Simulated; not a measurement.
# Zn2Na2Sb2, r2SCAN0: a self-consistent calculation at fixed positions

Program: an electronic-structure code (development build), plane waves with its own PAW datasets. The cell is strained, with displaced atoms. It was generated, and needn't be a real material.

## Input

Lengths are in Å, energies in eV and positions fractional. Keys for the starting density, mixing and convergence are left out.

```yaml
crystal:
  lattice:
    - [4.403125, -0.016473, 0.017453]
    - [-0.016473, 4.383682, -0.001256]
    - [0.029443, -0.002118, 7.373217]
  atoms:
    - { symbol: Zn, position: [0.755981, 0.268123, 0.504268] }
    - { symbol: Zn, position: [0.308651, 0.793393, 0.524689] }
    - { symbol: Na, position: [0.278121, 0.247423, 0.166123] }
    - { symbol: Na, position: [0.791032, 0.758947, 0.862633] }
    - { symbol: Sb, position: [0.219171, 0.297459, 0.720017] }
    - { symbol: Sb, position: [0.688206, 0.742652, 0.293431] }
kpoints:
  mp_grid: { grid: [2, 3, 1], shift: [0, 0, 0] }
magnetization:
  spin_polarized: false
scf:
  occupations: { method: gaussian, width: 0.0405 }
hamiltonian:
  pseudopotentials: { kind: paw }
  xc: r2scan0
basis:
  ecutwfc: 500
```

## Result

The hybrid ran on the mesh above. Its free energy and density were then corrected to a 4×4×3 mesh, by adding the change that an r2SCAN run showed between the two meshes.

- Free energy: -22625.5193 eV per cell, -3770.9199 eV per atom (its zero depends on the PAW datasets)
- Valence electrons: 72
- k-points at the start of the run: 4
- Spin: not polarised

Electrons near each atom are the smooth valence density's integral over a sphere (radii in Å: Zn 1.40, Na 1.40, Sb 1.40). The spheres may overlap, only waves up to 11 Å⁻¹ are summed, and the values aren't ionic charges.

| Atom | Electrons |
|---|---|
| Zn 1 | 11.26 |
| Zn 2 | 11.37 |
| Na 3 | 8.25 |
| Na 4 | 8.24 |
| Sb 5 | 13.33 |
| Sb 6 | 13.35 |

Long-wave Fourier components of the smooth valence density, as the integral over the cell of the density times exp(-iG·r), in electrons:

| h k l | d, Å | Re | Im |
|---|---|---|---|
| 0 0 1 | 7.373 | -18.8 | 1.38 |
| 1 0 0 | 4.403 | -4.77 | -0.12 |
| 0 1 0 | 4.384 | -1.83 | 0.19 |
| 1 0 1 | 3.793 | 13.6 | 7.42 |
| 0 1 -1 | 3.769 | -7.70 | 2.51 |
| 0 1 1 | 3.767 | 6.93 | -1.54 |
| 1 0 -1 | 3.767 | -5.08 | -8.37 |
| 0 0 2 | 3.687 | -5.16 | -0.89 |
| 1 -1 0 | 3.118 | 12.8 | 5.01 |
| 1 1 0 | 3.095 | -15.1 | -6.23 |
| 1 -1 1 | 2.878 | 18.8 | -5.69 |
| 1 -1 -1 | 2.866 | 21.5 | -0.64 |
| 1 1 1 | 2.859 | -22.4 | 9.95 |
| 1 1 -1 | 2.848 | -14.0 | 7.55 |

This state isn't known to be the ground state.
